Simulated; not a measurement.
# Rb2Gd2S4, r2SCAN: a self-consistent calculation at fixed positions

Program: an electronic-structure code (development build), plane waves with its own PAW datasets. The cell is strained, with displaced atoms. It was generated, and needn't be a real material.

## Input

Lengths are in Å, energies in eV and positions fractional. Keys for the starting density, mixing and convergence are left out.

```yaml
crystal:
  lattice:
    - [6.121163, 3.549313, -0.007945]
    - [-2.036507, 3.542592, 0.021813]
    - [-2.066136, 1.210633, 7.668174]
  atoms:
    - { symbol: Rb, position: [0.002185, 0.072574, 0.019864] }
    - { symbol: Rb, position: [0.497164, 0.503087, 0.980728] }
    - { symbol: Gd, position: [0.267756, 0.228916, 0.515926] }
    - { symbol: Gd, position: [0.757546, 0.761602, 0.492402] }
    - { symbol: S, position: [0.138889, 0.608236, 0.694967] }
    - { symbol: S, position: [0.604988, 0.147511, 0.691443] }
    - { symbol: S, position: [0.371584, 0.84045, 0.318443] }
    - { symbol: S, position: [0.8847, 0.344908, 0.292092] }
kpoints:
  mp_grid: { grid: [3, 5, 3], shift: [0.0, 0.0, 0.5] }
magnetization:
  spin_polarized: false
scf:
  occupations: { method: fermi_dirac }
  lower_state_search: standard
hamiltonian:
  pseudopotentials: { kind: paw }
  xc: r2scan
basis:
  ecutwfc: 500
```

## Result

- Free energy: -28870.9595 eV per cell, -3608.8699 eV per atom (its zero depends on the PAW datasets)
- Energy extrapolated to zero smearing: -28870.8097 eV per cell
- Valence electrons: 78
- k-points at the start of the run: 23
- Spin: not polarised

Electrons near each atom are the smooth valence density's integral over a sphere (radii in Å: Rb 1.40, Gd 1.40, S 1.32). The spheres may overlap, only waves up to 11 Å⁻¹ are summed, and the values aren't ionic charges.

| Atom | Electrons |
|---|---|
| Rb 1 | 7.50 |
| Rb 2 | 7.49 |
| Gd 3 | 15.84 |
| Gd 4 | 15.70 |
| S 5 | 5.41 |
| S 6 | 5.43 |
| S 7 | 5.38 |
| S 8 | 5.38 |

Long-wave Fourier components of the smooth valence density, as its integral over the cell times exp(-iG·r), in electrons:

| h k l | d, Å | Re | Im |
|---|---|---|---|
| 0 0 1 | 7.656 | -24.4 | 0.79 |
| 1 0 0 | 6.991 | -1.49 | -1.30 |
| 1 0 -1 | 5.612 | -1.11 | 3.52 |
| 1 0 1 | 4.806 | 4.32 | -2.34 |
| 0 1 1 | 3.958 | -1.26 | -4.31 |
| 0 1 0 | 3.937 | 1.25 | -2.90 |
| 0 0 2 | 3.828 | 23.5 | -1.51 |
| 1 0 -2 | 3.600 | 1.92 | 2.43 |
| 1 1 0 | 3.498 | -12.7 | -0.96 |
| 1 -1 -1 | 3.497 | -11.2 | 3.80 |
| 2 0 0 | 3.495 | -12.6 | 3.88 |
| 1 1 1 | 3.394 | 19.2 | -5.13 |
| 2 0 -1 | 3.383 | 20.1 | -2.96 |
| 1 -1 0 | 3.367 | 19.1 | 0.95 |

This state isn't known to be the ground state.
